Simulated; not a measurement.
# NdCo5OF6P, r2SCAN: a self-consistent calculation at fixed positions

Program: an electronic-structure code (development build), plane waves with its own PAW datasets. The cell is a stack of two films. It was generated, and needn't be a real material.

## Input

Lengths are in Å, energies in eV and positions fractional. Keys for the starting density, mixing and convergence are left out.

```yaml
crystal:
  lattice:
    - [5.938565, 0.188384, 0.008069]
    - [-2.484021, -4.794006, 0.02502]
    - [0.011209, -0.049831, 8.019822]
  atoms:
    - { symbol: Nd, position: [0.68872, 0.255809, 0.250336] }
    - { symbol: Co, position: [0.204077, 0.783979, 0.227622] }
    - { symbol: Co, position: [0.194687, 0.265079, 0.21331] }
    - { symbol: Co, position: [0.465607, 0.679381, 0.025252] }
    - { symbol: Co, position: [0.514112, 0.686429, 0.365092] }
    - { symbol: Co, position: [0.879969, 0.850281, 0.108106] }
    - { symbol: O, position: [0.679396, 0.305536, 0.878206] }
    - { symbol: F, position: [0.436626, 0.4591, 0.74202] }
    - { symbol: F, position: [0.476874, 0.893675, 0.727525] }
    - { symbol: F, position: [0.213391, 0.762856, 0.542024] }
    - { symbol: F, position: [0.161509, 0.315285, 0.567863] }
    - { symbol: F, position: [0.583603, 0.758723, 0.540646] }
    - { symbol: F, position: [0.067581, 0.474182, 0.751102] }
    - { symbol: P, position: [0.325324, 0.605916, 0.637951] }
kpoints:
  mp_grid: { grid: [4, 4, 3], shift: [0.0, 0.0, 0.5] }
magnetization:
  spin_polarized: false
scf:
  occupations: { method: fermi_dirac }
  lower_state_search: standard
hamiltonian:
  pseudopotentials: { kind: paw }
  xc: r2scan
basis:
  ecutwfc: 500
```

## Result

- Free energy: -39167.3896 eV per cell, -2797.6707 eV per atom (its zero depends on the PAW datasets)
- Energy extrapolated to zero smearing: -39166.8980 eV per cell
- Valence electrons: 152
- k-points at the start of the run: 26
- Spin: not polarised

Electrons near each atom are the smooth valence density's integral over a sphere (radii in Å: Nd 1.40, Co 1.39, O 0.95, F 0.96, P 1.39). The spheres may overlap, only waves up to 11 Å⁻¹ are summed, and the values aren't ionic charges.

| Atom | Electrons |
|---|---|
| Nd 1 | 11.48 |
| Co 2 | 16.53 |
| Co 3 | 16.48 |
| Co 4 | 16.19 |
| Co 5 | 18.66 |
| Co 6 | 16.45 |
| O 7 | 5.25 |
| F 8 | 6.97 |
| F 9 | 6.96 |
| F 10 | 6.96 |
| F 11 | 6.97 |
| F 12 | 7.33 |
| F 13 | 6.90 |
| P 14 | 13.93 |

Long-wave Fourier components of the smooth valence density, as its integral over the cell times exp(-iG·r), in electrons:

| h k l | d, Å | Re | Im |
|---|---|---|---|
| 0 0 1 | 8.019 | 5.06 | -35.1 |
| 1 0 0 | 5.186 | -24.0 | -23.4 |
| 1 -1 0 | 4.864 | 7.83 | 35.6 |
| 0 1 0 | 4.713 | -15.2 | 33.7 |
| 1 0 1 | 4.371 | 2.21 | 4.68 |
| 1 0 -1 | 4.338 | 11.1 | 18.7 |
| 1 -1 -1 | 4.168 | 12.6 | 4.08 |
| 1 -1 1 | 4.149 | 4.69 | -22.2 |
| 0 1 1 | 4.085 | 15.9 | -12.3 |
| 0 1 -1 | 4.041 | -5.49 | 12.2 |
| 0 0 2 | 4.010 | -24.8 | -24.8 |
| 1 0 2 | 3.185 | -22.1 | -5.11 |
| 1 0 -2 | 3.159 | 4.31 | 36.0 |
| 1 -1 -2 | 3.101 | 12.9 | 24.8 |

This state isn't known to be the ground state.
